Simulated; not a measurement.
# Ta2O5, a composed functional: a self-consistent calculation at fixed positions

Program: an electronic-structure code (development build), plane waves with its own PAW datasets. The cell is strained, with displaced atoms. It was generated, and needn't be a real material.

## Input

Lengths are in Å, energies in eV and positions fractional. Keys for the starting density, mixing and convergence are left out.

```yaml
crystal:
  lattice:
    - [2.67931396, 2.40937696, 9.324e-05]
    - [2.67975058, -2.40986246, -0.00048445]
    - [1.87547353, -0.00085347, -5.70177581]
  atoms:
    - { symbol: Ta, position: [0.21373073, 0.21374016, 0.72152821] }
    - { symbol: Ta, position: [0.79922183, 0.76664486, 0.2593624] }
    - { symbol: O, position: [0.34069979, 0.04729831, 0.04316778] }
    - { symbol: O, position: [0.91070504, 0.6456081, 0.93907418] }
    - { symbol: O, position: [0.74951293, 0.40752911, 0.67278517] }
    - { symbol: O, position: [0.62816019, 0.21683094, 0.30051793] }
    - { symbol: O, position: [0.19121277, 0.789272, 0.47914549] }
kpoints:
  mp_grid: { grid: [4, 4, 2], shift: [0, 0, 0] }
magnetization:
  spin_polarized: false
scf:
  occupations: { method: fermi_dirac }
hamiltonian:
  pseudopotentials: { kind: paw }
  xc:
    exchange: pbe
    correlation: pbe
    exx: { coeff: 0.325, omega: 0.157 }
basis:
  ecutwfc: 420
```

## Result

The hybrid ran on the mesh above. Its free energy and density were then corrected to a 5×5×3 mesh, by adding the change that a PBE run showed between the two meshes.

- Free energy: -22703.1188 eV per cell, -3243.3027 eV per atom (its zero depends on the PAW datasets)
- Valence electrons: 56
- k-points at the start of the run: 20
- Spin: not polarised

Electrons near each atom are the smooth valence density's integral over a sphere (radii in Å: Ta 1.40, O 0.95). The spheres may overlap, only waves up to 11 Å⁻¹ are summed, and the values aren't ionic charges.

| Atom | Electrons |
|---|---|
| Ta 1 | 11.38 |
| Ta 2 | 11.73 |
| O 3 | 5.74 |
| O 4 | 5.74 |
| O 5 | 5.93 |
| O 6 | 6.00 |
| O 7 | 5.78 |

Long-wave Fourier components of the smooth valence density, as its integral over the cell times exp(-iG·r), in electrons:

| h k l | d, Å | Re | Im |
|---|---|---|---|
| 0 0 1 | 5.702 | -1.56 | -0.68 |
| 0 1 0 | 3.500 | 2.27 | -0.13 |
| 1 0 0 | 3.500 | 3.80 | 2.23 |
| 0 1 1 | 3.318 | 12.1 | -5.12 |
| 1 0 1 | 3.317 | 9.97 | 4.91 |
| 0 0 2 | 2.851 | -6.26 | -0.44 |
| 1 0 -1 | 2.732 | -7.53 | -3.92 |
| 0 1 -1 | 2.732 | -6.55 | 6.52 |
| 1 1 1 | 2.653 | -1.78 | -2.10 |
| 1 1 0 | 2.545 | -7.60 | -0.88 |
| 0 1 2 | 2.488 | -3.66 | 8.66 |
| 1 0 2 | 2.487 | -1.38 | -7.91 |
| 1 -1 0 | 2.410 | -0.34 | -15.9 |
| 1 1 2 | 2.287 | -3.75 | -0.89 |

This state isn't known to be the ground state.
